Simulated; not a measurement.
# Tm3SiZr3Ga2, r2SCAN: a self-consistent calculation at fixed positions

Program: an electronic-structure code (development build), plane waves with its own PAW datasets. The cell is a known structure type with other elements put in, at an estimated volume. It was generated, and needn't be a real material.

## Input

Lengths are in Å, energies in eV and positions fractional. Keys for the starting density, mixing and convergence are left out.

```yaml
crystal:
  lattice:
    - [3.55185925, 6.15199557, 0.0]
    - [-3.55185925, 6.15199557, 0.0]
    - [0.0, 0.0, 4.32835966]
  atoms:
    - { symbol: Tm, position: [0.568, 0.432, 0.5] }
    - { symbol: Tm, position: [0.432, 0.0, 0.5] }
    - { symbol: Tm, position: [0.0, 0.568, 0.5] }
    - { symbol: Si, position: [0.0, 0.0, 0.5] }
    - { symbol: Zr, position: [0.242, 0.758, 0.0] }
    - { symbol: Zr, position: [0.758, 0.0, 0.0] }
    - { symbol: Zr, position: [0.0, 0.242, 0.0] }
    - { symbol: Ga, position: [0.3333, 0.3334, 0.0] }
    - { symbol: Ga, position: [0.6667, 0.6666, 0.0] }
kpoints:
  mp_grid: { grid: [3, 3, 4], shift: [0.0, 0.0, 0.0] }
magnetization:
  spin_polarized: false
scf:
  occupations: { method: gaussian, width: 0.1128 }
  lower_state_search: standard
hamiltonian:
  pseudopotentials: { kind: paw }
  xc: r2scan
basis:
  ecutwfc: 500
```

## Result

- Free energy: -59573.5467 eV per cell, -6619.2830 eV per atom (its zero depends on the PAW datasets)
- Energy extrapolated to zero smearing: -59573.4083 eV per cell
- Valence electrons: 135
- k-points at the start of the run: 19 (the crystal's symmetry wasn't imposed)
- Spin: not polarised

Electrons near each atom are the smooth valence density's integral over a sphere (radii in Å: Tm 1.40, Si 1.40, Zr 1.40, Ga 1.40). The spheres may overlap, only waves up to 11 Å⁻¹ are summed, and the values aren't ionic charges.

| Atom | Electrons |
|---|---|
| Tm 1 | 20.96 |
| Tm 2 | 20.96 |
| Tm 3 | 20.96 |
| Si 4 | 3.52 |
| Zr 5 | 10.16 |
| Zr 6 | 10.16 |
| Zr 7 | 10.16 |
| Ga 8 | 12.40 |
| Ga 9 | 12.40 |

Long-wave Fourier components of the smooth valence density, as its integral over the cell times exp(-iG·r), in electrons:

| h k l | d, Å | Re | Im |
|---|---|---|---|
| 0 1 0 | 6.152 | -14.7 | 0.00 |
| 1 0 0 | 6.152 | -14.7 | 0.00 |
| 1 1 0 | 6.152 | -14.7 | 0.00 |
| 0 0 1 | 4.328 | -11.8 | 0.00 |
| 1 -1 0 | 3.552 | -4.62 | -14.0 |
| 1 2 0 | 3.552 | -4.62 | -14.0 |
| 2 1 0 | 3.552 | -4.63 | 14.0 |
| 0 1 1 | 3.540 | 10.2 | 0.00 |
| 0 1 -1 | 3.540 | 10.2 | 0.00 |
| 1 0 1 | 3.540 | 10.3 | 0.00 |
| 1 0 -1 | 3.540 | 10.3 | 0.00 |
| 1 1 1 | 3.540 | 10.3 | 0.00 |
| 1 1 -1 | 3.540 | 10.3 | 0.00 |
| 0 2 0 | 3.076 | 22.9 | 0.00 |

This state isn't known to be the ground state.
